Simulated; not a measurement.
# As11Ag3, r2SCAN: a self-consistent calculation at fixed positions

Program: an electronic-structure code (development build), plane waves with its own PAW datasets. The cell is a known structure type with other elements put in, then strained and with its atoms displaced. It was generated, and needn't be a real material.

## Input

Lengths are in Å, energies in eV and positions fractional. Keys for the starting density, mixing and convergence are left out.

```yaml
crystal:
  lattice:
    - [6.94678, 4.333891, 0.225956]
    - [6.676249, -3.86842, 0.263369]
    - [3.124484, 0.142889, -5.982734]
  atoms:
    - { symbol: As, position: [0.700939, 0.236394, 0.522493] }
    - { symbol: As, position: [0.180544, 0.746439, 0.534818] }
    - { symbol: As, position: [0.391446, 0.952244, 0.241646] }
    - { symbol: As, position: [0.949937, 0.376682, 0.287766] }
    - { symbol: Ag, position: [0.707484, 0.712469, 0.051245] }
    - { symbol: As, position: [0.186588, 0.172904, 0.031706] }
    - { symbol: As, position: [0.674592, 0.174712, 0.242949] }
    - { symbol: As, position: [0.17739, 0.652461, 0.260363] }
    - { symbol: Ag, position: [0.414296, 0.405254, 0.797511] }
    - { symbol: Ag, position: [0.014617, 0.033296, 0.005274] }
    - { symbol: As, position: [0.404268, 0.085906, 0.458922] }
    - { symbol: As, position: [0.081546, 0.37999, 0.508068] }
    - { symbol: As, position: [0.532422, 0.51143, 0.030207] }
    - { symbol: As, position: [0.906371, 0.971201, 0.711032] }
kpoints:
  mp_grid: { grid: [3, 3, 3], shift: [0.5, 0.0, 0.5] }
magnetization:
  spin_polarized: false
scf:
  occupations: { method: cold, width: 0.0536 }
  lower_state_search: "off"
hamiltonian:
  pseudopotentials: { kind: paw }
  xc: r2scan
basis:
  ecutwfc: 500
```

## Result

- Free energy: -76317.9865 eV per cell, -5451.2847 eV per atom (its zero depends on the PAW datasets)
- Energy extrapolated to zero smearing: -76317.9865 eV per cell
- Valence electrons: 222
- k-points at the start of the run: 14
- Spin: not polarised

Electrons near each atom are the smooth valence density's integral over a sphere (radii in Å: As 1.40, Ag 1.40). The spheres may overlap, only waves up to 11 Å⁻¹ are summed, and the values aren't ionic charges.

| Atom | Electrons |
|---|---|
| As 1 | 14.48 |
| As 2 | 14.28 |
| As 3 | 14.52 |
| As 4 | 14.39 |
| Ag 5 | 18.01 |
| As 6 | 14.48 |
| As 7 | 14.39 |
| As 8 | 14.23 |
| Ag 9 | 18.05 |
| Ag 10 | 18.29 |
| As 11 | 14.35 |
| As 12 | 14.29 |
| As 13 | 14.02 |
| As 14 | 14.28 |

Long-wave Fourier components of the smooth valence density, as its integral over the cell times exp(-iG·r), in electrons:

| h k l | d, Å | Re | Im |
|---|---|---|---|
| 1 0 0 | 6.993 | 5.53 | -14.3 |
| 0 1 0 | 6.648 | 8.93 | -27.7 |
| 1 1 0 | 6.144 | 21.2 | 4.10 |
| 0 0 1 | 6.091 | 6.02 | -32.7 |
| 1 1 1 | 5.728 | -22.0 | -3.16 |
| 1 0 1 | 5.315 | -9.29 | 14.1 |
| 0 1 1 | 5.089 | 1.28 | 10.8 |
| 1 0 -1 | 4.103 | -6.91 | 10.4 |
| 1 -1 0 | 4.094 | 3.78 | -0.64 |
| 0 1 -1 | 4.064 | -1.18 | 16.8 |
| 2 1 1 | 3.977 | 7.06 | -17.6 |
| 1 2 1 | 3.758 | 3.95 | -17.0 |
| 2 1 0 | 3.746 | 2.96 | 2.22 |
| 1 1 -1 | 3.618 | 33.8 | -45.9 |

This state isn't known to be the ground state.
